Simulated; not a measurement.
# Ir2Ga2, r2SCAN: a self-consistent calculation at fixed positions

Program: an electronic-structure code (development build), plane waves with its own PAW datasets. The cell is strained, with displaced atoms. It was generated, and needn't be a real material.

## Input

Lengths are in Å, energies in eV and positions fractional. Keys for the starting density, mixing and convergence are left out.

```yaml
crystal:
  lattice:
    - [6.029724, 0.000925, 0.026655]
    - [0.000463, 3.011455, -0.032144]
    - [0.013327, -0.032144, 3.042405]
  atoms:
    - { symbol: Ir, position: [0.251559, 0.442898, 0.445332] }
    - { symbol: Ir, position: [0.765626, 0.645247, 0.583163] }
    - { symbol: Ga, position: [0.97964, 0.862734, 0.129965] }
    - { symbol: Ga, position: [0.53, 0.955477, 0.928282] }
kpoints:
  mp_grid: { grid: [3, 6, 6], shift: [0.5, 0.0, 0.5] }
magnetization:
  spin_polarized: false
scf:
  occupations: { method: fermi_dirac, width: 0.0107 }
  lower_state_search: "off"
hamiltonian:
  pseudopotentials: { kind: paw }
  xc: r2scan
basis:
  ecutwfc: 500
```

## Result

- Free energy: -31474.1294 eV per cell, -7868.5324 eV per atom (its zero depends on the PAW datasets)
- Energy extrapolated to zero smearing: -31474.1291 eV per cell
- Valence electrons: 60
- k-points at the start of the run: 54
- Spin: not polarised

Electrons near each atom are the smooth valence density's integral over a sphere (radii in Å: Ir 1.40, Ga 1.40). The spheres may overlap, only waves up to 11 Å⁻¹ are summed, and the values aren't ionic charges.

| Atom | Electrons |
|---|---|
| Ir 1 | 16.10 |
| Ir 2 | 17.09 |
| Ga 3 | 13.71 |
| Ga 4 | 13.21 |

Long-wave Fourier components of the smooth valence density, as its integral over the cell times exp(-iG·r), in electrons:

| h k l | d, Å | Re | Im |
|---|---|---|---|
| 1 0 0 | 6.029 | 1.44 | 3.59 |
| 0 0 1 | 3.042 | -3.87 | -1.01 |
| 2 0 0 | 3.015 | -2.69 | 1.12 |
| 0 1 0 | 3.011 | -0.83 | 14.0 |
| 1 0 1 | 2.725 | -10.0 | -6.60 |
| 1 0 -1 | 2.706 | 5.04 | 12.2 |
| 1 1 0 | 2.694 | -14.6 | 10.1 |
| 1 -1 0 | 2.693 | 8.54 | 0.34 |
| 0 1 -1 | 2.163 | 19.0 | 3.60 |
| 2 0 1 | 2.151 | 24.4 | -5.55 |
| 2 0 -1 | 2.132 | 20.3 | 0.86 |
| 2 1 0 | 2.131 | 19.1 | 2.20 |
| 2 -1 0 | 2.130 | 22.4 | -6.71 |
| 0 1 1 | 2.118 | 18.2 | 2.99 |

This state isn't known to be the ground state.
